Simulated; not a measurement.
# O2Co2Br6, PBE: a self-consistent calculation at fixed positions

Program: an electronic-structure code (development build), plane waves with its own PAW datasets. The cell is a slab in vacuum. It was generated, and needn't be a real material.

## Input

Lengths are in Å, energies in eV and positions fractional. Keys for the starting density, mixing and convergence are left out.

```yaml
crystal:
  lattice:
    - [8.541658, 0.0, 0.0]
    - [3.422814, 8.248456, 0.0]
    - [0.0, 0.0, 20.23739196]
  atoms:
    - { symbol: O, position: [0.382768, 0.61042, 0.52292181] }
    - { symbol: O, position: [0.51768, 0.427641, 0.43282887] }
    - { symbol: Co, position: [0.389066, 0.69529, 0.4200146] }
    - { symbol: Co, position: [0.523619, 0.340151, 0.53382846] }
    - { symbol: Br, position: [0.630418, 0.753377, 0.43973323] }
    - { symbol: Br, position: [0.267172, 0.270366, 0.50465461] }
    - { symbol: Br, position: [0.164082, 0.959399, 0.50125294] }
    - { symbol: Br, position: [0.74709, 0.069798, 0.45394684] }
    - { symbol: Br, position: [0.969036, 0.687782, 0.57998541] }
    - { symbol: Br, position: [0.792656, 0.379834, 0.55629211] }
kpoints:
  mp_grid: { grid: [3, 3, 1], shift: [0.0, 0.0, 0.0] }
magnetization:
  spin_polarized: false
scf:
  occupations: { method: fermi_dirac }
  lower_state_search: "off"
hamiltonian:
  pseudopotentials: { kind: paw }
  xc: pbe
efield:
  axis: 3
  dipole_correction: true
basis:
  ecutwfc: 420
```

## Result

- Free energy: -28074.2672 eV per cell, -2807.4267 eV per atom (its zero depends on the PAW datasets)
- Energy extrapolated to zero smearing: -28073.8551 eV per cell
- Valence electrons: 88
- k-points at the start of the run: 5
- Spin: not polarised

Electrons near each atom are the smooth valence density's integral over a sphere (radii in Å: O 0.95, Co 1.39, Br 1.40). The spheres may overlap, only waves up to 11 Å⁻¹ are summed, and the values aren't ionic charges.

| Atom | Electrons |
|---|---|
| O 1 | 5.23 |
| O 2 | 5.25 |
| Co 3 | 15.95 |
| Co 4 | 15.94 |
| Br 5 | 5.89 |
| Br 6 | 5.85 |
| Br 7 | 5.76 |
| Br 8 | 5.77 |
| Br 9 | 5.75 |
| Br 10 | 5.86 |

Long-wave Fourier components of the smooth valence density, as its integral over the cell times exp(-iG·r), in electrons:

| h k l | d, Å | Re | Im |
|---|---|---|---|
| 0 0 1 | 20.237 | -81.7 | -4.63 |
| 0 0 2 | 10.119 | 64.7 | 7.58 |
| 0 1 0 | 8.248 | -19.6 | 3.15 |
| 1 0 0 | 7.889 | -32.2 | -4.63 |
| 0 1 1 | 7.638 | 26.5 | -3.02 |
| 0 1 -1 | 7.638 | 9.22 | 0.95 |
| 1 0 1 | 7.351 | 26.7 | 13.9 |
| 1 0 -1 | 7.351 | 33.6 | -4.69 |
| 1 1 0 | 7.258 | 30.9 | 4.46 |
| 1 1 1 | 6.832 | -34.8 | -10.2 |
| 1 1 -1 | 6.832 | -22.8 | 0.71 |
| 0 0 3 | 6.746 | -41.7 | -7.58 |
| 0 1 2 | 6.393 | -28.6 | -0.58 |
| 0 1 -2 | 6.393 | 2.45 | -8.34 |

This state isn't known to be the ground state.
